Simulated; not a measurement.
# Ni3Fe, PBE +U: a self-consistent calculation at fixed positions

Program: an electronic-structure code (development build), plane waves with its own PAW datasets. The cell is a known structure type with other elements put in, then strained and with its atoms displaced. It was generated, and needn't be a real material.

## Input

Lengths are in Å, energies in eV and positions fractional. Keys for the starting density, mixing and convergence are left out.

```yaml
crystal:
  lattice:
    - [3.496138, -0.046237, -0.015283]
    - [-0.046237, 3.440909, 0.002712]
    - [-0.015283, 0.002712, 3.511448]
  atoms:
    - { symbol: Ni, position: [0.023549, 0.484866, 0.497128] }
    - { symbol: Ni, position: [0.505398, 0.018963, 0.513676] }
    - { symbol: Ni, position: [0.495189, 0.518743, 0.007052] }
    - { symbol: Fe, position: [0.011337, 0.995661, 0.994938] }
kpoints:
  mp_grid: { grid: [5, 5, 5], shift: [0.0, 0.5, 0.5] }
magnetization:
  spin_polarized: false
scf:
  occupations: { method: methfessel_paxton, width: 0.1727 }
  lower_state_search: "off"
hamiltonian:
  pseudopotentials: { kind: paw }
  xc: pbe
  hubbard:
    projectors: all-electron-ortho-atomic
    sites:
      - { species: Fe, l: d, u: 6.83, j: 0.84 }
      - { species: Ni, l: d, u: 7.71, j: 0.6 }
basis:
  ecutwfc: 420
```

## Result

- Free energy: -21983.4120 eV per cell, -5495.8530 eV per atom (its zero depends on the PAW datasets)
- Energy extrapolated to zero smearing: -21983.4126 eV per cell
- Valence electrons: 70
- k-points at the start of the run: 63
- Spin: not polarised

Electrons near each atom are the smooth valence density's integral over a sphere (radii in Å: Ni 1.38, Fe 1.40). The spheres may overlap, only waves up to 11 Å⁻¹ are summed, and the values aren't ionic charges.

| Atom | Electrons |
|---|---|
| Ni 1 | 18.19 |
| Ni 2 | 18.19 |
| Ni 3 | 18.19 |
| Fe 4 | 16.01 |

Eigenvalues of the Hubbard occupation matrices (for one spin):

- Ni 1 3d: 0.85 0.89 0.91 0.94 0.95
- Ni 2 3d: 0.85 0.89 0.91 0.94 0.95
- Ni 3 3d: 0.85 0.89 0.92 0.94 0.95
- Fe 4 3d: 0.18 0.63 0.64 0.96 0.96

Long-wave Fourier components of the smooth valence density, as its integral over the cell times exp(-iG·r), in electrons:

| h k l | d, Å | Re | Im |
|---|---|---|---|
| 0 0 1 | 3.511 | -2.27 | 0.74 |
| 1 0 0 | 3.495 | -2.48 | -2.99 |
| 0 1 0 | 3.440 | -2.25 | -1.06 |
| 1 0 -1 | 2.488 | -2.16 | 0.72 |
| 1 -1 0 | 2.485 | -2.07 | 2.76 |
| 1 0 1 | 2.466 | -2.22 | -0.11 |
| 0 1 1 | 2.459 | -1.91 | 6.48 |
| 0 1 -1 | 2.456 | -2.30 | 2.21 |
| 1 1 0 | 2.420 | -2.12 | 0.99 |
| 1 -1 -1 | 2.035 | 39.8 | 0.00 |
| 1 -1 1 | 2.022 | 40.0 | -1.84 |
| 1 1 -1 | 1.997 | 39.8 | -2.54 |
| 1 1 1 | 1.988 | 39.4 | -4.32 |
| 0 0 2 | 1.756 | 35.3 | -1.63 |

A later search on this cell and these settings reached a lower state, so the state above isn't the ground state.
